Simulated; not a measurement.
# F11NaZr2Ag, r2SCAN: a self-consistent calculation at fixed positions

Program: an electronic-structure code (development build), plane waves with its own PAW datasets. The cell is strained, with displaced atoms. It was generated, and needn't be a real material.

## Input

Lengths are in Å, energies in eV and positions fractional. Keys for the starting density, mixing and convergence are left out.

```yaml
crystal:
  lattice:
    - [7.826614, 0.006037, 0.00732]
    - [-0.654225, 5.685595, -0.00488]
    - [-2.146538, -1.897499, 5.101536]
  atoms:
    - { symbol: F, position: [0.347872, 0.718419, 0.593923] }
    - { symbol: F, position: [0.650981, 0.267015, 0.401502] }
    - { symbol: F, position: [0.996721, 0.328872, 0.349795] }
    - { symbol: F, position: [0.984925, 0.66578, 0.667079] }
    - { symbol: Na, position: [0.007635, 0.004146, 0.006096] }
    - { symbol: F, position: [0.507918, 0.515556, 0.01526] }
    - { symbol: F, position: [0.308367, 0.215671, 0.498283] }
    - { symbol: F, position: [0.681969, 0.776148, 0.469521] }
    - { symbol: Zr, position: [0.225489, 0.503928, 0.734049] }
    - { symbol: Zr, position: [0.776857, 0.484413, 0.27774] }
    - { symbol: F, position: [0.104873, 0.242788, 0.822069] }
    - { symbol: F, position: [0.885593, 0.739515, 0.151706] }
    - { symbol: F, position: [0.713759, 0.212748, 0.939239] }
    - { symbol: F, position: [0.291541, 0.798003, 0.069557] }
    - { symbol: Ag, position: [0.500429, 0.980437, 0.482371] }
kpoints:
  mp_grid: { grid: [3, 4, 4], shift: [0.5, 0.5, 0.0] }
magnetization:
  spin_polarized: false
scf:
  occupations: { method: fermi_dirac }
  lower_state_search: "off"
hamiltonian:
  pseudopotentials: { kind: paw }
  xc: r2scan
basis:
  ecutwfc: 500
```

## Result

- Free energy: -26407.6168 eV per cell, -1760.5078 eV per atom (its zero depends on the PAW datasets)
- Energy extrapolated to zero smearing: -26407.5486 eV per cell
- Valence electrons: 129
- k-points at the start of the run: 24
- Spin: not polarised

Electrons near each atom are the smooth valence density's integral over a sphere (radii in Å: F 0.96, Na 1.40, Zr 1.40, Ag 1.40). The spheres may overlap, only waves up to 11 Å⁻¹ are summed, and the values aren't ionic charges.

| Atom | Electrons |
|---|---|
| F 1 | 6.76 |
| F 2 | 6.78 |
| F 3 | 6.83 |
| F 4 | 6.80 |
| Na 5 | 8.34 |
| F 6 | 6.76 |
| F 7 | 6.72 |
| F 8 | 6.78 |
| Zr 9 | 10.21 |
| Zr 10 | 10.45 |
| F 11 | 6.76 |
| F 12 | 6.74 |
| F 13 | 6.76 |
| F 14 | 6.76 |
| Ag 15 | 17.99 |

Long-wave Fourier components of the smooth valence density, as its integral over the cell times exp(-iG·r), in electrons:

| h k l | d, Å | Re | Im |
|---|---|---|---|
| 1 0 0 | 7.065 | -5.01 | 0.98 |
| 0 1 0 | 5.329 | -2.82 | 1.55 |
| 1 0 -1 | 5.324 | -2.65 | -3.54 |
| 0 0 1 | 5.102 | -16.0 | -3.49 |
| 1 -1 0 | 4.858 | -14.4 | 1.97 |
| 0 1 -1 | 4.566 | -6.08 | 1.92 |
| 1 1 -1 | 4.163 | 56.1 | 0.83 |
| 1 1 0 | 3.831 | -6.97 | -5.01 |
| 2 0 -1 | 3.722 | -11.4 | -0.02 |
| 1 -1 1 | 3.574 | 3.93 | -1.23 |
| 2 0 0 | 3.533 | 5.35 | 0.20 |
| 1 0 1 | 3.500 | 41.2 | 3.65 |
| 1 -1 -1 | 3.465 | 35.7 | -4.27 |
| 2 -1 0 | 3.341 | 37.1 | -4.06 |

This state isn't known to be the ground state.
